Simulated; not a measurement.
# NiB2Se4, PBE: a self-consistent calculation at fixed positions

Program: an electronic-structure code (development build), plane waves with its own PAW datasets. The cell is a known structure type with other elements put in, then strained and with its atoms displaced. It was generated, and needn't be a real material.

## Input

Lengths are in Å, energies in eV and positions fractional. Keys for the starting density, mixing and convergence are left out.

```yaml
crystal:
  lattice:
    - [-0.049015, 3.423917, -0.056244]
    - [6.240372, -1.80422, 0.10719]
    - [2.593718, 0.05022, -5.514275]
  atoms:
    - { symbol: Ni, position: [0.949819, 0.002202, 0.965871] }
    - { symbol: B, position: [0.704076, 0.462702, 0.278228] }
    - { symbol: B, position: [0.272728, 0.534799, 0.674967] }
    - { symbol: Se, position: [0.609005, 0.237345, 0.033348] }
    - { symbol: Se, position: [0.356453, 0.715108, 0.960981] }
    - { symbol: Se, position: [0.059984, 0.220861, 0.601508] }
    - { symbol: Se, position: [0.883272, 0.795113, 0.452564] }
kpoints:
  mp_grid: { grid: [6, 3, 3], shift: [0.0, 0.0, 0.0] }
magnetization:
  spin_polarized: false
scf:
  occupations: { method: fermi_dirac }
  lower_state_search: "off"
hamiltonian:
  pseudopotentials: { kind: paw }
  xc: pbe
basis:
  ecutwfc: 420
```

## Result

- Free energy: -28023.3078 eV per cell, -4003.3297 eV per atom (its zero depends on the PAW datasets)
- Energy extrapolated to zero smearing: -28023.2410 eV per cell
- Valence electrons: 88
- k-points at the start of the run: 28
- Spin: not polarised

Electrons near each atom are the smooth valence density's integral over a sphere (radii in Å: Ni 1.38, B 1.15, Se 1.40). The spheres may overlap, only waves up to 11 Å⁻¹ are summed, and the values aren't ionic charges.

| Atom | Electrons |
|---|---|
| Ni 1 | 18.12 |
| B 2 | 2.12 |
| B 3 | 2.39 |
| Se 4 | 14.98 |
| Se 5 | 14.93 |
| Se 6 | 15.23 |
| Se 7 | 14.89 |

Long-wave Fourier components of the smooth valence density, as its integral over the cell times exp(-iG·r), in electrons:

| h k l | d, Å | Re | Im |
|---|---|---|---|
| 0 1 0 | 5.655 | 16.5 | -0.90 |
| 0 0 1 | 5.545 | 17.2 | 7.99 |
| 0 1 1 | 5.174 | 14.6 | 0.50 |
| 0 1 -1 | 3.329 | 4.19 | -4.76 |
| 1 -1 0 | 3.312 | 14.1 | 8.88 |
| 1 0 0 | 3.239 | 15.9 | 6.03 |
| 0 2 1 | 3.090 | 15.5 | -9.67 |
| 0 1 2 | 3.036 | -9.11 | 9.63 |
| 1 0 1 | 2.998 | -8.42 | 5.94 |
| 1 -1 -1 | 2.964 | -0.79 | -0.68 |
| 0 2 0 | 2.828 | -23.1 | -4.61 |
| 0 0 2 | 2.772 | 40.2 | 1.57 |
| 1 -1 1 | 2.736 | -26.6 | 5.58 |
| 1 0 -1 | 2.631 | -24.1 | -6.82 |

This state isn't known to be the ground state.
